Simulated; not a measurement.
# F6La2Co2, r2SCAN +U: a self-consistent calculation at fixed positions

Program: an electronic-structure code (development build), plane waves with its own PAW datasets. The cell is a slab in vacuum. It was generated, and needn't be a real material.

## Input

Lengths are in Å, energies in eV and positions fractional. Keys for the starting density, mixing and convergence are left out.

```yaml
crystal:
  lattice:
    - [5.644926, 0.0, 0.0]
    - [-2.789577, -4.975201, 0.0]
    - [0.0, 0.0, 20.60575093]
  atoms:
    - { symbol: F, position: [0.896753, 0.479156, 0.52698301] }
    - { symbol: F, position: [0.347552, 0.239312, 0.41731807] }
    - { symbol: La, position: [0.441969, 0.024514, 0.53340265] }
    - { symbol: La, position: [0.803289, 0.702094, 0.41801873] }
    - { symbol: F, position: [0.32181, 0.745805, 0.42924389] }
    - { symbol: F, position: [0.835978, 0.205374, 0.4125062] }
    - { symbol: F, position: [0.904419, 0.968169, 0.5160761] }
    - { symbol: F, position: [0.406716, 0.484335, 0.54314327] }
    - { symbol: Co, position: [0.783046, 0.686057, 0.5874938] }
    - { symbol: Co, position: [0.125915, 0.35339, 0.47432938] }
kpoints:
  mp_grid: { grid: [4, 4, 1], shift: [0.5, 0.5, 0.0] }
magnetization:
  spin_polarized: false
scf:
  occupations: { method: methfessel_paxton, width: 0.084 }
  lower_state_search: "off"
hamiltonian:
  pseudopotentials: { kind: paw }
  xc: r2scan
  hubbard:
    projectors: all-electron-ortho-atomic
    sites: [{ species: Co, l: d, u_eff: 4.82 }]
efield:
  axis: 3
  dipole_correction: true
basis:
  ecutwfc: 500
```

## Result

- Free energy: -27649.1385 eV per cell, -2764.9138 eV per atom (its zero depends on the PAW datasets)
- Energy extrapolated to zero smearing: -27649.1394 eV per cell
- Valence electrons: 98
- k-points at the start of the run: 8
- Spin: not polarised

Electrons near each atom are the smooth valence density's integral over a sphere (radii in Å: F 0.96, La 1.40, Co 1.39). The spheres may overlap, only waves up to 11 Å⁻¹ are summed, and the values aren't ionic charges.

| Atom | Electrons |
|---|---|
| F 1 | 6.75 |
| F 2 | 6.71 |
| La 3 | 8.00 |
| La 4 | 8.01 |
| F 5 | 6.71 |
| F 6 | 6.73 |
| F 7 | 6.76 |
| F 8 | 6.75 |
| Co 9 | 16.35 |
| Co 10 | 16.94 |

Eigenvalues of the Hubbard occupation matrices (for one spin):

- Co 9 3d: 0.04 0.92 0.97 0.99 0.99
- Co 10 3d: 0.08 0.90 0.96 0.98 0.99

Long-wave Fourier components of the smooth valence density, as its integral over the cell times exp(-iG·r), in electrons:

| h k l | d, Å | Re | Im |
|---|---|---|---|
| 0 0 1 | 20.606 | -89.5 | -3.21 |
| 0 0 2 | 10.303 | 67.1 | 5.12 |
| 0 0 3 | 6.869 | -37.9 | -5.06 |
| 0 0 4 | 5.151 | 10.3 | 3.10 |
| 0 1 0 | 4.975 | -14.5 | 0.96 |
| 1 0 0 | 4.924 | 11.3 | 6.34 |
| 1 -1 0 | 4.896 | 14.8 | 4.71 |
| 0 1 1 | 4.836 | 4.11 | -1.84 |
| 0 1 -1 | 4.836 | 22.6 | 3.07 |
| 1 0 1 | 4.789 | -18.9 | -5.05 |
| 1 0 -1 | 4.789 | -2.94 | -2.90 |
| 1 -1 1 | 4.763 | -5.96 | -0.21 |
| 1 -1 -1 | 4.763 | -19.5 | -11.6 |
| 0 1 2 | 4.480 | 5.36 | -0.70 |

This state isn't known to be the ground state.
